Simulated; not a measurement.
# Ho3Al9, PBE: a self-consistent calculation at fixed positions

Program: an electronic-structure code (development build), plane waves with its own PAW datasets. The cell is strained, with displaced atoms. It was generated, and needn't be a real material.

## Input

Lengths are in Å, energies in eV and positions fractional. Keys for the starting density, mixing and convergence are left out.

```yaml
crystal:
  lattice:
    - [6.35092, -0.124981, -0.142095]
    - [-3.283697, 5.549323, 0.018657]
    - [-0.089942, -3.726897, 6.768017]
  atoms:
    - { symbol: Ho, position: [0.041356, 0.07209, 0.017635] }
    - { symbol: Al, position: [0.503543, 0.999702, 0.004562] }
    - { symbol: Al, position: [0.004704, 0.512308, 0.003089] }
    - { symbol: Al, position: [0.508982, 0.513977, 0.990862] }
    - { symbol: Ho, position: [0.19408, 0.383499, 0.643701] }
    - { symbol: Ho, position: [0.802709, 0.564951, 0.336551] }
    - { symbol: Al, position: [0.337247, 0.583258, 0.324441] }
    - { symbol: Al, position: [0.711401, 0.984578, 0.318488] }
    - { symbol: Al, position: [0.344573, 0.032167, 0.324328] }
    - { symbol: Al, position: [0.252292, 0.966433, 0.650892] }
    - { symbol: Al, position: [0.721122, 0.393013, 0.665566] }
    - { symbol: Al, position: [0.703323, 0.96929, 0.689547] }
kpoints:
  mp_grid: { grid: [4, 4, 3], shift: [0.5, 0.5, 0.5] }
magnetization:
  spin_polarized: false
scf:
  occupations: { method: fermi_dirac }
  lower_state_search: "off"
hamiltonian:
  pseudopotentials: { kind: paw }
  xc: pbe
basis:
  ecutwfc: 420
```

## Result

- Free energy: -38791.1842 eV per cell, -3232.5987 eV per atom (its zero depends on the PAW datasets)
- Energy extrapolated to zero smearing: -38790.1687 eV per cell
- Valence electrons: 90
- k-points at the start of the run: 24
- Spin: not polarised

Electrons near each atom are the smooth valence density's integral over a sphere (radii in Å: Ho 1.40, Al 1.40). The spheres may overlap, only waves up to 11 Å⁻¹ are summed, and the values aren't ionic charges.

| Atom | Electrons |
|---|---|
| Ho 1 | 19.08 |
| Al 2 | 2.08 |
| Al 3 | 2.11 |
| Al 4 | 2.13 |
| Ho 5 | 19.07 |
| Ho 6 | 19.09 |
| Al 7 | 2.26 |
| Al 8 | 2.32 |
| Al 9 | 2.25 |
| Al 10 | 2.12 |
| Al 11 | 2.12 |
| Al 12 | 2.13 |

Long-wave Fourier components of the smooth valence density, as its integral over the cell times exp(-iG·r), in electrons:

| h k l | d, Å | Re | Im |
|---|---|---|---|
| 0 0 1 | 6.727 | -2.23 | -3.66 |
| 1 -1 0 | 5.428 | 21.4 | 2.65 |
| 0 1 -1 | 5.319 | 13.4 | -5.60 |
| 1 0 0 | 5.149 | 24.0 | -3.94 |
| 1 0 -1 | 4.862 | -14.1 | -1.82 |
| 1 -1 1 | 4.826 | -12.8 | 4.49 |
| 0 1 0 | 4.775 | -11.1 | -11.7 |
| 1 -1 -1 | 3.803 | 33.3 | 0.61 |
| 0 1 -2 | 3.752 | 38.1 | -2.41 |
| 1 0 1 | 3.596 | 30.2 | -3.40 |
| 0 0 2 | 3.363 | 3.66 | -4.57 |
| 1 0 -2 | 3.313 | 35.6 | -2.79 |
| 1 -1 2 | 3.225 | 36.3 | -1.23 |
| 1 -2 1 | 3.223 | 37.4 | 0.82 |

This state isn't known to be the ground state.
